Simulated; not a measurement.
# Sc2Rh2, PBE: a self-consistent calculation at fixed positions

Program: an electronic-structure code (development build), plane waves with its own PAW datasets. The cell is strained, with displaced atoms. It was generated, and needn't be a real material.

## Input

Lengths are in Å, energies in eV and positions fractional. Keys for the starting density, mixing and convergence are left out.

```yaml
crystal:
  lattice:
    - [6.33186, -0.308755, -0.041578]
    - [-0.154378, 3.304901, 0.031685]
    - [-0.020789, 0.031685, 3.188191]
  atoms:
    - { symbol: Sc, position: [0.259087, 0.498655, 0.516001] }
    - { symbol: Sc, position: [0.741455, 0.525365, 0.476836] }
    - { symbol: Rh, position: [0.983589, 0.01229, 0.964427] }
    - { symbol: Rh, position: [0.494895, 0.033987, 0.990092] }
kpoints:
  mp_grid: { grid: [3, 6, 6], shift: [0.0, 0.5, 0.5] }
magnetization:
  spin_polarized: false
scf:
  occupations: { method: fermi_dirac }
  lower_state_search: "off"
hamiltonian:
  pseudopotentials: { kind: paw }
  xc: pbe
basis:
  ecutwfc: 420
```

## Result

- Free energy: -17081.2051 eV per cell, -4270.3013 eV per atom (its zero depends on the PAW datasets)
- Energy extrapolated to zero smearing: -17081.1822 eV per cell
- Valence electrons: 56
- k-points at the start of the run: 54
- Spin: not polarised

Electrons near each atom are the smooth valence density's integral over a sphere (radii in Å: Sc 1.40, Rh 1.40). The spheres may overlap, only waves up to 11 Å⁻¹ are summed, and the values aren't ionic charges.

| Atom | Electrons |
|---|---|
| Sc 1 | 9.75 |
| Sc 2 | 9.82 |
| Rh 3 | 16.27 |
| Rh 4 | 16.36 |

Long-wave Fourier components of the smooth valence density, as the integral over the cell of the density times exp(-iG·r), in electrons:

| h k l | d, Å | Re | Im |
|---|---|---|---|
| 1 0 0 | 6.310 | -1.10 | 1.09 |
| 0 1 0 | 3.293 | 9.27 | -2.33 |
| 0 0 1 | 3.188 | 9.03 | 2.92 |
| 2 0 0 | 3.155 | 8.97 | 3.08 |
| 1 -1 0 | 3.040 | 1.92 | -0.59 |
| 1 0 -1 | 2.859 | -0.90 | -0.92 |
| 1 0 1 | 2.832 | 1.63 | 2.35 |
| 1 1 0 | 2.812 | -0.18 | 2.12 |
| 2 -1 0 | 2.395 | 26.3 | 5.44 |
| 0 1 1 | 2.312 | 25.8 | -0.55 |
| 0 1 -1 | 2.269 | 24.5 | -5.43 |
| 2 0 -1 | 2.256 | 25.2 | -0.37 |
| 2 0 1 | 2.229 | 23.8 | 4.40 |
| 1 -1 -1 | 2.226 | -0.03 | -1.75 |

This state isn't known to be the ground state.
